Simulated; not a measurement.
# Te2SbAg, r2SCAN: a self-consistent calculation at fixed positions

Program: an electronic-structure code (development build), plane waves with its own PAW datasets. The cell is a known structure type with other elements put in, then strained and with its atoms displaced. It was generated, and needn't be a real material.

## Input

Lengths are in Å, energies in eV and positions fractional. Keys for the starting density, mixing and convergence are left out.

```yaml
crystal:
  lattice:
    - [2.089933, 3.562646, -0.04487]
    - [-2.116524, 3.577999, -0.050719]
    - [0.019131, -2.47709, 7.37754]
  atoms:
    - { symbol: Te, position: [0.214923, 0.281236, 0.733828] }
    - { symbol: Te, position: [0.745369, 0.755257, 0.267396] }
    - { symbol: Sb, position: [0.499272, 0.493592, 0.494367] }
    - { symbol: Ag, position: [0.010392, 0.99547, 0.02743] }
kpoints:
  mp_grid: { grid: [5, 5, 3], shift: [0.0, 0.0, 0.5] }
magnetization:
  spin_polarized: false
scf:
  occupations: { method: fermi_dirac }
  lower_state_search: "off"
hamiltonian:
  pseudopotentials: { kind: paw }
  xc: r2scan
basis:
  ecutwfc: 500
```

## Result

- Free energy: -28092.5964 eV per cell, -7023.1491 eV per atom (its zero depends on the PAW datasets)
- Energy extrapolated to zero smearing: -28092.5789 eV per cell
- Valence electrons: 66
- k-points at the start of the run: 38
- Spin: not polarised

Electrons near each atom are the smooth valence density's integral over a sphere (radii in Å: Te 1.40, Sb 1.40, Ag 1.40). The spheres may overlap, only waves up to 11 Å⁻¹ are summed, and the values aren't ionic charges.

| Atom | Electrons |
|---|---|
| Te 1 | 14.13 |
| Te 2 | 14.19 |
| Sb 3 | 13.03 |
| Ag 4 | 17.90 |

Long-wave Fourier components of the smooth valence density, as the integral over the cell of the density times exp(-iG·r), in electrons:

| h k l | d, Å | Re | Im |
|---|---|---|---|
| 0 0 1 | 7.344 | 0.91 | -3.46 |
| 0 0 2 | 3.672 | 2.17 | -3.98 |
| 0 1 0 | 3.578 | 2.34 | 0.24 |
| 1 0 0 | 3.558 | 6.08 | -0.75 |
| 1 1 -1 | 3.538 | 5.89 | 1.83 |
| 0 1 -1 | 3.469 | 2.84 | 5.12 |
| 1 0 -1 | 3.444 | 2.71 | -1.51 |
| 1 1 0 | 3.369 | 2.63 | -0.29 |
| 1 1 -2 | 3.032 | 39.6 | 3.98 |
| 0 1 1 | 3.012 | 40.1 | -3.39 |
| 1 0 1 | 3.005 | 39.4 | -0.42 |
| 0 1 -2 | 2.826 | 7.98 | 4.15 |
| 1 0 -2 | 2.809 | 5.27 | 4.15 |
| 1 1 1 | 2.738 | 5.47 | -3.11 |

This state isn't known to be the ground state.
